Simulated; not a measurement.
# S7Lu4Cd2, r2SCAN: a self-consistent calculation at fixed positions

Program: an electronic-structure code (development build), plane waves with its own PAW datasets. The cell is a crystal's, with a point defect. It was generated, and needn't be a real material.

## Input

Lengths are in Å, energies in eV and positions fractional. Keys for the starting density, mixing and convergence are left out.

```yaml
crystal:
  lattice:
    - [0.014259, 5.319779, 5.112881]
    - [5.513399, -0.093111, 5.220251]
    - [5.685653, 5.599403, -0.265365]
  atoms:
    - { symbol: S, position: [0.399185, 0.373702, 0.365129] }
    - { symbol: S, position: [0.383395, 0.880953, 0.877122] }
    - { symbol: S, position: [0.362113, 0.398272, 0.861028] }
    - { symbol: S, position: [0.880097, 0.391577, 0.854805] }
    - { symbol: S, position: [0.868463, 0.384289, 0.373938] }
    - { symbol: S, position: [0.866294, 0.873676, 0.856133] }
    - { symbol: S, position: [0.39677, 0.854611, 0.37086] }
    - { symbol: Lu, position: [0.623528, 0.635358, 0.616319] }
    - { symbol: Lu, position: [0.117885, 0.618314, 0.629635] }
    - { symbol: Lu, position: [0.632525, 0.613673, 0.135551] }
    - { symbol: Lu, position: [0.629962, 0.127278, 0.629526] }
    - { symbol: Cd, position: [0.985925, 0.017362, 0.986594] }
    - { symbol: Cd, position: [0.246438, 0.238931, 0.257494] }
kpoints:
  mp_grid: { grid: [3, 3, 3], shift: [0.5, 0.0, 0.5] }
magnetization:
  spin_polarized: false
scf:
  occupations: { method: fermi_dirac }
  lower_state_search: "off"
hamiltonian:
  pseudopotentials: { kind: paw }
  xc: r2scan
basis:
  ecutwfc: 500
```

## Result

- Free energy: -81872.7556 eV per cell, -6297.9043 eV per atom (its zero depends on the PAW datasets)
- Energy extrapolated to zero smearing: -81872.7268 eV per cell
- Valence electrons: 182
- k-points at the start of the run: 14
- Spin: not polarised

Electrons near each atom are the smooth valence density's integral over a sphere (radii in Å: S 1.32, Lu 1.40, Cd 1.40). The spheres may overlap, only waves up to 11 Å⁻¹ are summed, and the values aren't ionic charges.

| Atom | Electrons |
|---|---|
| S 1 | 5.51 |
| S 2 | 5.45 |
| S 3 | 5.44 |
| S 4 | 5.55 |
| S 5 | 5.56 |
| S 6 | 5.54 |
| S 7 | 5.51 |
| Lu 8 | 22.80 |
| Lu 9 | 22.88 |
| Lu 10 | 22.88 |
| Lu 11 | 22.85 |
| Cd 12 | 18.81 |
| Cd 13 | 18.86 |

Long-wave Fourier components of the smooth valence density, as its integral over the cell times exp(-iG·r), in electrons:

| h k l | d, Å | Re | Im |
|---|---|---|---|
| 0 0 1 | 6.584 | -13.0 | 18.8 |
| 0 1 0 | 6.320 | -18.4 | 8.73 |
| 1 1 1 | 6.162 | -20.2 | -9.61 |
| 1 0 0 | 6.147 | -16.1 | 14.7 |
| 0 1 1 | 5.588 | 0.98 | 3.93 |
| 1 0 1 | 5.494 | 2.36 | 7.98 |
| 1 1 0 | 5.288 | -2.00 | -6.57 |
| 1 1 2 | 3.982 | 35.0 | 0.54 |
| 0 1 -1 | 3.947 | 34.7 | -4.64 |
| 1 0 -1 | 3.895 | 34.4 | -3.87 |
| 1 -1 0 | 3.856 | 26.6 | 2.56 |
| 1 2 1 | 3.790 | 26.9 | 4.69 |
| 2 1 1 | 3.687 | 26.7 | -2.29 |
| 0 1 2 | 3.427 | 42.6 | 39.3 |

This state isn't known to be the ground state.
